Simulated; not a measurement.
# Ir2Sb4, r2SCAN with spin-orbit coupling: a self-consistent calculation at fixed positions

Program: an electronic-structure code (development build), plane waves with its own PAW datasets. The cell is a known structure type with other elements put in, at an estimated volume. It was generated, and needn't be a real material.

## Input

Lengths are in Å, energies in eV and positions fractional. Keys for the starting density, mixing and convergence are left out.

```yaml
crystal:
  lattice:
    - [0.0, 5.349745, 0.0]
    - [0.0, -2.674872, 4.936099]
    - [4.651118, 2.674872, 0.0]
  atoms:
    - { symbol: Ir, position: [0.0, 0.0, 0.0], spin: 1, spin_axis: [0.86687, 0.49854, 0.0] }
    - { symbol: Ir, position: [0.25, 0.5, 0.5], spin: 1, spin_axis: [0.86687, 0.49854, 0.0] }
    - { symbol: Sb, position: [0.67, 0.0, 0.66] }
    - { symbol: Sb, position: [0.33, 0.0, 0.34] }
    - { symbol: Sb, position: [0.58, 0.5, 0.84] }
    - { symbol: Sb, position: [0.92, 0.5, 0.16] }
kpoints:
  mp_grid: { grid: [4, 4, 4], shift: [0.0, 0.0, 0.0] }
magnetization:
  noncollinear: true
  spin_orbit: true
scf:
  occupations: { method: fermi_dirac }
hamiltonian:
  pseudopotentials: { kind: paw_fr }
  xc: r2scan
basis:
  ecutwfc: 500
```

## Result

- Free energy: -49796.9126 eV per cell, -8299.4854 eV per atom (its zero depends on the PAW datasets)
- Energy extrapolated to zero smearing: -49796.8446 eV per cell
- Valence electrons: 94
- k-points at the start of the run: 24
- Spin: spinor wavefunctions, with every site's spin moment under 0.01 μB

Electrons near each atom are the smooth valence density's integral over a sphere (radii in Å: Ir 1.40, Sb 1.40). The spheres may overlap, only waves up to 11 Å⁻¹ are summed, and the values aren't ionic charges.

| Atom | Electrons |
|---|---|
| Ir 1 | 15.84 |
| Ir 2 | 15.84 |
| Sb 3 | 13.14 |
| Sb 4 | 13.14 |
| Sb 5 | 13.14 |
| Sb 6 | 13.14 |

Long-wave Fourier components of the smooth valence density, as the integral over the cell of the density times exp(-iG·r), in electrons:

| h k l | d, Å | Re | Im |
|---|---|---|---|
| 1 0 0 | 4.197 | 2.19 | -2.19 |
| 1 -1 0 | 4.197 | 2.19 | 2.19 |
| 1 0 1 | 4.197 | 2.19 | 2.19 |
| 1 -1 1 | 4.197 | 2.19 | -2.19 |
| 0 1 1 | 3.385 | 1.52 | 0.00 |
| 0 1 -1 | 3.385 | 1.52 | 0.00 |
| 1 1 0 | 2.684 | 1.11 | 1.11 |
| 1 -2 0 | 2.684 | 1.11 | -1.11 |
| 1 1 1 | 2.684 | 1.11 | -1.11 |
| 1 -2 1 | 2.684 | 1.11 | 1.11 |
| 1 0 -1 | 2.589 | 24.0 | 24.0 |
| 1 -1 -1 | 2.589 | 24.0 | -24.0 |
| 1 0 2 | 2.589 | 24.0 | -24.0 |
| 1 -1 2 | 2.589 | 24.0 | 24.0 |

This state isn't known to be the ground state.
